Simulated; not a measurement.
# SnK2I6, PBE: a self-consistent calculation at fixed positions

Program: an electronic-structure code (development build), plane waves with its own PAW datasets. The cell is a known structure type with other elements put in, then strained and with its atoms displaced. It was generated, and needn't be a real material.

## Input

Lengths are in Å, energies in eV and positions fractional. Keys for the starting density, mixing and convergence are left out.

```yaml
crystal:
  lattice:
    - [-0.161665, 5.921157, 5.493862]
    - [5.662071, -0.045126, 5.377323]
    - [5.703757, 5.846304, -0.086812]
  atoms:
    - { symbol: Sn, position: [0.017795, 0.989382, 0.015201] }
    - { symbol: K, position: [0.26985, 0.209044, 0.237241] }
    - { symbol: K, position: [0.760205, 0.74985, 0.716534] }
    - { symbol: I, position: [0.728756, 0.296206, 0.231501] }
    - { symbol: I, position: [0.262954, 0.733647, 0.244248] }
    - { symbol: I, position: [0.23941, 0.751312, 0.754886] }
    - { symbol: I, position: [0.749908, 0.233896, 0.787391] }
    - { symbol: I, position: [0.253481, 0.230358, 0.757904] }
    - { symbol: I, position: [0.747618, 0.764262, 0.253655] }
kpoints:
  mp_grid: { grid: [3, 3, 3], shift: [0.5, 0.0, 0.5] }
magnetization:
  spin_polarized: false
scf:
  occupations: { method: fermi_dirac, width: 0.0133 }
  lower_state_search: "off"
hamiltonian:
  pseudopotentials: { kind: paw }
  xc: pbe
basis:
  ecutwfc: 420
```

## Result

- Free energy: -54184.0314 eV per cell, -6020.4479 eV per atom (its zero depends on the PAW datasets)
- Energy extrapolated to zero smearing: -54184.0314 eV per cell
- Valence electrons: 134
- k-points at the start of the run: 14
- Spin: not polarised

Electrons near each atom are the smooth valence density's integral over a sphere (radii in Å: Sn 1.40, K 1.40, I 1.40). The spheres may overlap, only waves up to 11 Å⁻¹ are summed, and the values aren't ionic charges.

| Atom | Electrons |
|---|---|
| Sn 1 | 12.21 |
| K 2 | 7.77 |
| K 3 | 7.77 |
| I 4 | 15.09 |
| I 5 | 15.11 |
| I 6 | 15.11 |
| I 7 | 15.11 |
| I 8 | 15.15 |
| I 9 | 15.12 |

Long-wave Fourier components of the smooth valence density, as its integral over the cell times exp(-iG·r), in electrons:

| h k l | d, Å | Re | Im |
|---|---|---|---|
| 1 0 0 | 6.727 | 8.83 | -1.24 |
| 0 0 1 | 6.617 | 17.8 | -1.57 |
| 0 1 0 | 6.539 | 13.0 | 1.66 |
| 1 1 1 | 6.476 | 15.5 | -1.83 |
| 1 0 1 | 5.905 | 26.0 | 3.89 |
| 0 1 1 | 5.760 | 26.4 | -1.70 |
| 1 1 0 | 5.476 | 25.6 | -1.04 |
| 1 -1 0 | 4.166 | -2.46 | -7.73 |
| 1 1 2 | 4.082 | -3.02 | 2.60 |
| 1 0 -1 | 4.042 | -3.59 | -3.95 |
| 2 1 1 | 4.025 | -3.14 | 3.51 |
| 0 1 -1 | 4.006 | -3.22 | -9.48 |
| 1 2 1 | 3.899 | -2.62 | 8.42 |
| 2 0 1 | 3.565 | 4.70 | -3.40 |

This state isn't known to be the ground state.
